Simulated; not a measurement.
# O6Ti2Co2, PBE +U: a self-consistent calculation at fixed positions

Program: an electronic-structure code (development build), plane waves with its own PAW datasets. The cell matches entry 1535275 of the Crystallography Open Database, at 0.987 times its volume per atom.

## Input

Lengths are in Å, energies in eV and positions fractional. Keys for the starting density, mixing and convergence are left out.

```yaml
crystal:
  lattice:
    - [5.4612031, 0.0, 0.0]
    - [3.14567688, 4.46423987, 0.0]
    - [3.14567688, 1.63161158, 4.15539221]
  atoms:
    - { symbol: O, position: [0.49, 0.87, 0.28] }
    - { symbol: O, position: [0.28, 0.49, 0.87] }
    - { symbol: O, position: [0.87, 0.28, 0.49] }
    - { symbol: O, position: [0.51, 0.13, 0.72] }
    - { symbol: O, position: [0.72, 0.51, 0.13] }
    - { symbol: O, position: [0.13, 0.72, 0.51] }
    - { symbol: Ti, position: [0.151, 0.151, 0.151], spin: 1.0 }
    - { symbol: Ti, position: [0.849, 0.849, 0.849], spin: -1.0 }
    - { symbol: Co, position: [0.35, 0.35, 0.35], spin: 3.0 }
    - { symbol: Co, position: [0.65, 0.65, 0.65], spin: -3.0 }
kpoints:
  mp_grid: { grid: [4, 4, 4], shift: [0.0, 0.0, 0.0] }
magnetization:
  spin_polarized: true
scf:
  occupations: { method: methfessel_paxton, width: 0.059 }
hamiltonian:
  pseudopotentials: { kind: paw }
  xc: pbe
  hubbard:
    projectors: all-electron-ortho-atomic
    sites:
      - { species: Co, l: d, u_eff: 4.7 }
      - { species: Ti, l: d, u_eff: 2.02 }
basis:
  ecutwfc: 420
```

## Result

- Free energy: -18644.7764 eV per cell, -1864.4776 eV per atom (its zero depends on the PAW datasets)
- Energy extrapolated to zero smearing: -18644.7764 eV per cell
- Valence electrons: 94
- k-points at the start of the run: 36 (the crystal's symmetry wasn't imposed)
- Spin: collinear
- Total spin moment of the cell: about 0.0 μB

Electrons near each atom are the smooth valence density's integral over a sphere (radii in Å: O 0.95, Ti 1.40, Co 1.39). The spheres may overlap, only waves up to 11 Å⁻¹ are summed, and the values aren't ionic charges. The spin moments are the program's own, from other spheres that don't overlap.

| Atom | Electrons | Spin moment, μB |
|---|---|---|
| O 1 | 5.80 | -0.01 |
| O 2 | 5.80 | -0.01 |
| O 3 | 5.80 | 0.00 |
| O 4 | 5.80 | 0.01 |
| O 5 | 5.80 | 0.01 |
| O 6 | 5.80 | 0.00 |
| Ti 7 | 12.68 | -0.01 |
| Ti 8 | 12.68 | 0.01 |
| Co 9 | 16.20 | 2.52 |
| Co 10 | 16.20 | -2.52 |

Long-wave Fourier components of the smooth valence density, as its integral over the cell times exp(-iG·r), in electrons:

| h k l | d, Å | Re | Im |
|---|---|---|---|
| 1 1 1 | 4.625 | -10.6 | 0.00 |
| 1 0 0 | 4.155 | -11.6 | 0.00 |
| 0 0 1 | 4.155 | -11.6 | 0.00 |
| 0 1 0 | 4.155 | -11.6 | 0.00 |
| 0 1 1 | 3.689 | -13.2 | 0.00 |
| 1 1 0 | 3.689 | -13.1 | 0.00 |
| 1 0 1 | 3.689 | -13.1 | 0.00 |
| 2 1 1 | 2.713 | -24.9 | 0.00 |
| 1 1 2 | 2.713 | -24.9 | 0.00 |
| 1 2 1 | 2.713 | -24.9 | 0.00 |
| 1 0 -1 | 2.514 | 24.5 | 0.00 |
| 1 -1 0 | 2.514 | 24.5 | 0.00 |
| 0 1 -1 | 2.514 | 24.5 | 0.00 |
| 1 2 2 | 2.341 | 3.44 | 0.00 |

This state isn't known to be the ground state.
